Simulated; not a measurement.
# Ca4Te8Se, a composed functional: a self-consistent calculation at fixed positions

Program: an electronic-structure code (development build), plane waves with its own PAW datasets. The cell is a crystal's, with a point defect. It was generated, and needn't be a real material.

## Input

Lengths are in Å, energies in eV and positions fractional. Keys for the starting density, mixing and convergence are left out.

```yaml
crystal:
  lattice:
    - [7.260413, -0.028333, -0.147564]
    - [-0.028333, 7.396397, 0.152418]
    - [-0.147564, 0.152418, 7.419939]
  atoms:
    - { symbol: Ca, position: [0.008222, 0.010738, 0.002437] }
    - { symbol: Ca, position: [0.505907, 0.994966, 0.496838] }
    - { symbol: Ca, position: [0.49126, 0.49558, 0.994559] }
    - { symbol: Ca, position: [0.996437, 0.509016, 0.508727] }
    - { symbol: Te, position: [0.380012, 0.397326, 0.378939] }
    - { symbol: Te, position: [0.10273, 0.608055, 0.883438] }
    - { symbol: Te, position: [0.886082, 0.110281, 0.604951] }
    - { symbol: Te, position: [0.607635, 0.899089, 0.109751] }
    - { symbol: Te, position: [0.624793, 0.611262, 0.612296] }
    - { symbol: Te, position: [0.896192, 0.383485, 0.101114] }
    - { symbol: Te, position: [0.120046, 0.890602, 0.383286] }
    - { symbol: Te, position: [0.378768, 0.102692, 0.901165] }
    - { symbol: Se, position: [0.139953, 0.27149, 0.758473] }
kpoints:
  mp_grid: { grid: [3, 3, 3], shift: [0.5, 0.0, 0.5] }
magnetization:
  spin_polarized: false
scf:
  occupations: { method: fermi_dirac }
  lower_state_search: "off"
hamiltonian:
  pseudopotentials: { kind: paw }
  xc: { exchange: r2scan, correlation: pbe }
basis:
  ecutwfc: 500
```

## Result

- Free energy: -68729.8308 eV per cell, -5286.9101 eV per atom (its zero depends on the PAW datasets)
- Energy extrapolated to zero smearing: -68729.8138 eV per cell
- Valence electrons: 184
- k-points at the start of the run: 14
- Spin: not polarised

Electrons near each atom are the smooth valence density's integral over a sphere (radii in Å: Ca 1.40, Te 1.40, Se 1.40). The spheres may overlap, only waves up to 11 Å⁻¹ are summed, and the values aren't ionic charges.

| Atom | Electrons |
|---|---|
| Ca 1 | 8.55 |
| Ca 2 | 8.43 |
| Ca 3 | 8.42 |
| Ca 4 | 8.56 |
| Te 5 | 14.11 |
| Te 6 | 14.22 |
| Te 7 | 14.21 |
| Te 8 | 14.26 |
| Te 9 | 14.15 |
| Te 10 | 14.17 |
| Te 11 | 14.16 |
| Te 12 | 14.40 |
| Se 13 | 15.53 |

Long-wave Fourier components of the smooth valence density, as its integral over the cell times exp(-iG·r), in electrons:

| h k l | d, Å | Re | Im |
|---|---|---|---|
| 0 0 1 | 7.411 | 2.52 | 14.0 |
| 0 1 0 | 7.392 | -1.15 | -14.8 |
| 1 0 0 | 7.256 | 11.4 | -12.8 |
| 0 1 1 | 5.344 | 13.5 | -8.34 |
| 1 0 -1 | 5.291 | -7.58 | -14.0 |
| 1 -1 0 | 5.195 | 7.66 | 11.0 |
| 1 1 0 | 5.161 | -14.1 | -9.22 |
| 0 1 -1 | 5.130 | -11.2 | 0.66 |
| 1 0 1 | 5.084 | 7.76 | 8.13 |
| 1 -1 -1 | 4.373 | -6.15 | -8.14 |
| 1 1 1 | 4.236 | -7.22 | -14.0 |
| 1 1 -1 | 4.235 | -23.9 | 10.8 |
| 1 -1 1 | 4.144 | -21.7 | 8.27 |
| 0 0 2 | 3.705 | 30.1 | 1.47 |

This state isn't known to be the ground state.
